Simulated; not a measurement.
# Cs2Au2Cl6, r2SCAN: a self-consistent calculation at fixed positions

Program: an electronic-structure code (development build), plane waves with its own PAW datasets. The cell is strained, with displaced atoms. It was generated, and needn't be a real material.

## Input

Lengths are in Å, energies in eV and positions fractional. Keys for the starting density, mixing and convergence are left out.

```yaml
crystal:
  lattice:
    - [-0.015145, 4.998219, 4.996941]
    - [5.080145, -0.062213, 5.044009]
    - [5.027856, 4.992998, -0.009923]
  atoms:
    - { symbol: Cs, position: [0.270086, 0.203438, 0.256175] }
    - { symbol: Cs, position: [0.712224, 0.754839, 0.779182] }
    - { symbol: Au, position: [0.50331, 0.512447, 0.508588] }
    - { symbol: Au, position: [0.046309, 0.026829, 0.959572] }
    - { symbol: Cl, position: [0.792502, 0.212405, 0.218283] }
    - { symbol: Cl, position: [0.205297, 0.776499, 0.241611] }
    - { symbol: Cl, position: [0.199089, 0.787905, 0.802735] }
    - { symbol: Cl, position: [0.730661, 0.235533, 0.797547] }
    - { symbol: Cl, position: [0.231595, 0.219143, 0.780993] }
    - { symbol: Cl, position: [0.754732, 0.773768, 0.210565] }
kpoints:
  mp_grid: { grid: [3, 3, 3], shift: [0.5, 0.0, 0.0] }
magnetization:
  spin_polarized: false
scf:
  occupations: { method: fermi_dirac }
  lower_state_search: "off"
hamiltonian:
  pseudopotentials: { kind: paw }
  xc: r2scan
basis:
  ecutwfc: 500
```

## Result

- Free energy: -44206.0067 eV per cell, -4420.6007 eV per atom (its zero depends on the PAW datasets)
- Energy extrapolated to zero smearing: -44205.9811 eV per cell
- Valence electrons: 98
- k-points at the start of the run: 14
- Spin: not polarised

Electrons near each atom are the smooth valence density's integral over a sphere (radii in Å: Cs 1.40, Au 1.40, Cl 1.28). The spheres may overlap, only waves up to 11 Å⁻¹ are summed, and the values aren't ionic charges.

| Atom | Electrons |
|---|---|
| Cs 1 | 6.70 |
| Cs 2 | 6.70 |
| Au 3 | 17.61 |
| Au 4 | 18.98 |
| Cl 5 | 6.33 |
| Cl 6 | 6.34 |
| Cl 7 | 6.57 |
| Cl 8 | 6.27 |
| Cl 9 | 6.97 |
| Cl 10 | 6.24 |

Long-wave Fourier components of the smooth valence density, as the integral over the cell of the density times exp(-iG·r), in electrons:

| h k l | d, Å | Re | Im |
|---|---|---|---|
| 0 1 0 | 5.879 | 7.99 | -1.16 |
| 1 0 0 | 5.806 | 1.95 | -4.05 |
| 0 0 1 | 5.799 | 7.90 | 4.39 |
| 1 1 1 | 5.783 | 3.16 | -0.84 |
| 0 1 1 | 5.061 | 32.1 | -1.57 |
| 1 0 1 | 5.026 | 30.8 | -1.62 |
| 1 1 0 | 5.025 | 29.3 | -9.26 |
| 1 -1 0 | 3.590 | 26.9 | -3.46 |
| 1 2 1 | 3.579 | 25.4 | -6.89 |
| 0 1 -1 | 3.574 | 25.5 | -3.95 |
| 1 0 -1 | 3.553 | 24.7 | -3.15 |
| 1 1 2 | 3.543 | 26.5 | 0.11 |
| 2 1 1 | 3.534 | 24.2 | -10.8 |
| 0 2 1 | 3.069 | -5.73 | 1.42 |

This state isn't known to be the ground state.
